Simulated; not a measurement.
# PtCs2Cl6Br, a composed functional: a self-consistent calculation at fixed positions

Program: an electronic-structure code (development build), plane waves with its own PAW datasets. The cell is a crystal's, with a point defect. It was generated, and needn't be a real material.

## Input

Lengths are in Å, energies in eV and positions fractional. Keys for the starting density, mixing and convergence are left out.

```yaml
crystal:
  lattice:
    - [0.169643, 5.130708, 5.171784]
    - [5.180138, -0.028147, 5.369573]
    - [5.065824, 5.214184, 0.086167]
  atoms:
    - { symbol: Pt, position: [0.011671, 0.989706, 0.005258] }
    - { symbol: Cs, position: [0.260408, 0.248378, 0.240544] }
    - { symbol: Cs, position: [0.755614, 0.737116, 0.740013] }
    - { symbol: Cl, position: [0.765856, 0.236919, 0.224302] }
    - { symbol: Cl, position: [0.246721, 0.779967, 0.209336] }
    - { symbol: Cl, position: [0.250326, 0.740987, 0.789833] }
    - { symbol: Cl, position: [0.786715, 0.214191, 0.791598] }
    - { symbol: Cl, position: [0.22954, 0.241892, 0.763489] }
    - { symbol: Cl, position: [0.776328, 0.762156, 0.243497] }
    - { symbol: Br, position: [0.611032, 0.449881, 0.446268] }
kpoints:
  mp_grid: { grid: [3, 3, 3], shift: [0.5, 0.0, 0.0] }
magnetization:
  spin_polarized: false
scf:
  occupations: { method: fermi_dirac, width: 0.027 }
  lower_state_search: "off"
hamiltonian:
  pseudopotentials: { kind: paw }
  xc: { exchange: rpw86, correlation: vwn5 }
basis:
  ecutwfc: 420
```

## Result

- Free energy: -33818.9880 eV per cell, -3381.8988 eV per atom (its zero depends on the PAW datasets)
- Energy extrapolated to zero smearing: -33818.9826 eV per cell
- Valence electrons: 85
- k-points at the start of the run: 14
- Spin: not polarised

Electrons near each atom are the smooth valence density's integral over a sphere (radii in Å: Pt 1.40, Cs 1.40, Cl 1.28, Br 1.40). The spheres may overlap, only waves up to 11 Å⁻¹ are summed, and the values aren't ionic charges.

| Atom | Electrons |
|---|---|
| Pt 1 | 17.14 |
| Cs 2 | 6.68 |
| Cs 3 | 6.68 |
| Cl 4 | 6.36 |
| Cl 5 | 6.33 |
| Cl 6 | 6.26 |
| Cl 7 | 6.34 |
| Cl 8 | 6.23 |
| Cl 9 | 6.26 |
| Br 10 | 6.08 |

Long-wave Fourier components of the smooth valence density, as its integral over the cell times exp(-iG·r), in electrons:

| h k l | d, Å | Re | Im |
|---|---|---|---|
| 0 1 0 | 6.074 | 13.1 | -0.64 |
| 1 1 1 | 6.034 | 16.5 | -0.68 |
| 0 0 1 | 5.896 | 16.4 | -2.34 |
| 1 0 0 | 5.771 | 14.7 | 1.99 |
| 1 1 0 | 5.221 | 18.9 | -2.37 |
| 1 0 1 | 5.185 | 19.3 | -3.85 |
| 0 1 1 | 5.032 | 18.5 | 1.81 |
| 1 2 1 | 3.728 | 16.2 | 1.77 |
| 0 1 -1 | 3.720 | 16.5 | 1.76 |
| 2 1 1 | 3.639 | 15.2 | -2.27 |
| 1 1 2 | 3.633 | 16.8 | 1.79 |
| 1 -1 0 | 3.590 | 14.1 | -3.59 |
| 1 0 -1 | 3.527 | 13.6 | -5.30 |
| 1 2 0 | 3.201 | 8.67 | 0.85 |

This state isn't known to be the ground state.
